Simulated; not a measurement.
# Pb7Hg, BLYP: a self-consistent calculation at fixed positions

Program: an electronic-structure code (development build), plane waves with its own PAW datasets. The cell is a crystal's, with a point defect. It was generated, and needn't be a real material.

## Input

Lengths are in Å, energies in eV and positions fractional. Keys for the starting density, mixing and convergence are left out.

```yaml
crystal:
  lattice:
    - [5.08806, 2.98131, 0.029053]
    - [-3.336835, 5.867002, -0.135883]
    - [3.468267, -0.069753, 6.431013]
  atoms:
    - { symbol: Pb, position: [0.098892, 0.324239, 0.222837] }
    - { symbol: Pb, position: [0.050414, 0.835146, 0.25364] }
    - { symbol: Pb, position: [0.541769, 0.045292, 0.252566] }
    - { symbol: Pb, position: [0.51011, 0.569679, 0.279731] }
    - { symbol: Pb, position: [0.469432, 0.46458, 0.754018] }
    - { symbol: Pb, position: [0.436506, 0.922074, 0.727785] }
    - { symbol: Pb, position: [0.925359, 0.201521, 0.77992] }
    - { symbol: Hg, position: [0.992217, 0.701546, 0.704052] }
kpoints:
  mp_grid: { grid: [4, 3, 3], shift: [0.0, 0.0, 0.0] }
magnetization:
  spin_polarized: false
scf:
  occupations: { method: cold, width: 0.0708 }
  lower_state_search: "off"
hamiltonian:
  pseudopotentials: { kind: paw }
  xc: blyp
basis:
  ecutwfc: 420
```

## Result

- Free energy: -97382.5312 eV per cell, -12172.8164 eV per atom (its zero depends on the PAW datasets)
- Energy extrapolated to zero smearing: -97382.5293 eV per cell
- Valence electrons: 118
- k-points at the start of the run: 19
- Spin: not polarised

Electrons near each atom are the smooth valence density's integral over a sphere (radii in Å: Pb 1.40, Hg 1.40). The spheres may overlap, only waves up to 11 Å⁻¹ are summed, and the values aren't ionic charges.

| Atom | Electrons |
|---|---|
| Pb 1 | 11.99 |
| Pb 2 | 11.99 |
| Pb 3 | 11.99 |
| Pb 4 | 12.03 |
| Pb 5 | 11.98 |
| Pb 6 | 12.01 |
| Pb 7 | 11.96 |
| Hg 8 | 18.57 |

Long-wave Fourier components of the smooth valence density, as its integral over the cell times exp(-iG·r), in electrons:

| h k l | d, Å | Re | Im |
|---|---|---|---|
| 0 1 0 | 6.457 | -1.54 | 9.96 |
| 0 0 1 | 6.378 | -4.87 | 5.31 |
| 0 1 -1 | 5.391 | 7.73 | -5.91 |
| 1 0 1 | 5.373 | -3.90 | 7.19 |
| 1 0 0 | 5.332 | 3.48 | -6.93 |
| 1 1 0 | 4.416 | 3.35 | 6.22 |
| 1 -1 1 | 4.371 | 8.79 | -0.87 |
| 0 1 1 | 3.993 | -5.12 | -12.6 |
| 1 1 1 | 3.926 | -0.35 | 0.96 |
| 1 -1 0 | 3.862 | -2.44 | -1.36 |
| 1 0 2 | 3.466 | -4.95 | -3.10 |
| 1 0 -1 | 3.432 | 5.36 | -6.27 |
| 1 -1 2 | 3.394 | -6.12 | 7.03 |
| 1 1 -1 | 3.393 | 2.04 | -8.46 |

This state isn't known to be the ground state.
